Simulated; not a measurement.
# Ru2Lu2, PBEsol +U: a self-consistent calculation at fixed positions

Program: an electronic-structure code (development build), plane waves with its own PAW datasets. The cell matches entry 1523886 of the Crystallography Open Database, at 0.964 times its volume per atom.

## Input

Lengths are in Å, energies in eV and positions fractional. Keys for the starting density, mixing and convergence are left out.

```yaml
crystal:
  lattice:
    - [3.28809831, 3.28809831, 0.0]
    - [0.0, 3.28809831, 3.28809831]
    - [3.28809831, 0.0, 3.28809831]
  atoms:
    - { symbol: Ru, position: [0.25, 0.25, 0.25], spin: 2.0 }
    - { symbol: Ru, position: [0.75, 0.75, 0.75], spin: 2.0 }
    - { symbol: Lu, position: [0.0, 0.0, 0.0] }
    - { symbol: Lu, position: [0.5, 0.5, 0.5] }
kpoints:
  mp_grid: { grid: [5, 5, 5], shift: [0.0, 0.0, 0.0] }
magnetization:
  spin_polarized: true
scf:
  occupations: { method: gaussian, width: 0.0381 }
  lower_state_search: "off"
hamiltonian:
  pseudopotentials: { kind: paw }
  xc: pbesol
  hubbard: { projectors: atomic, sites: [{ species: Ru, l: d, u_eff: 0.9 }] }
basis:
  ecutwfc: 420
```

## Result

- Free energy: -40856.3394 eV per cell, -10214.0849 eV per atom (its zero depends on the PAW datasets)
- Energy extrapolated to zero smearing: -40856.3385 eV per cell
- Valence electrons: 82
- k-points at the start of the run: 10
- Spin: collinear
- Total spin moment of the cell: about 0.2 μB

Electrons near each atom are the smooth valence density's integral over a sphere (radii in Å: Ru 1.40, Lu 1.40). The spheres may overlap, only waves up to 11 Å⁻¹ are summed, and the values aren't ionic charges. The spin moments are the program's own, from other spheres that don't overlap.

| Atom | Electrons | Spin moment, μB |
|---|---|---|
| Ru 1 | 15.21 | 0.07 |
| Ru 2 | 15.21 | 0.07 |
| Lu 3 | 23.22 | 0.00 |
| Lu 4 | 23.22 | 0.00 |

Long-wave Fourier components of the smooth valence density, as its integral over the cell times exp(-iG·r), in electrons:

| h k l | d, Å | Re | Im |
|---|---|---|---|
| 0 1 1 | 3.288 | 15.3 | 0.00 |
| 1 0 1 | 3.288 | 15.3 | 0.00 |
| 1 1 0 | 3.288 | 15.3 | 0.00 |
| 0 1 -1 | 2.325 | 43.3 | 0.00 |
| 1 0 -1 | 2.325 | 43.3 | 0.00 |
| 1 1 2 | 2.325 | 43.3 | 0.00 |
| 1 2 1 | 2.325 | 43.3 | 0.00 |
| 1 -1 0 | 2.325 | 43.3 | 0.00 |
| 2 1 1 | 2.325 | 43.3 | 0.00 |
| 0 0 2 | 1.898 | 13.2 | 0.00 |
| 0 2 0 | 1.898 | 13.2 | 0.00 |
| 2 0 0 | 1.898 | 13.2 | 0.00 |
| 2 2 2 | 1.898 | 13.2 | 0.00 |
| 0 2 2 | 1.644 | 27.4 | 0.00 |

This state isn't known to be the ground state.
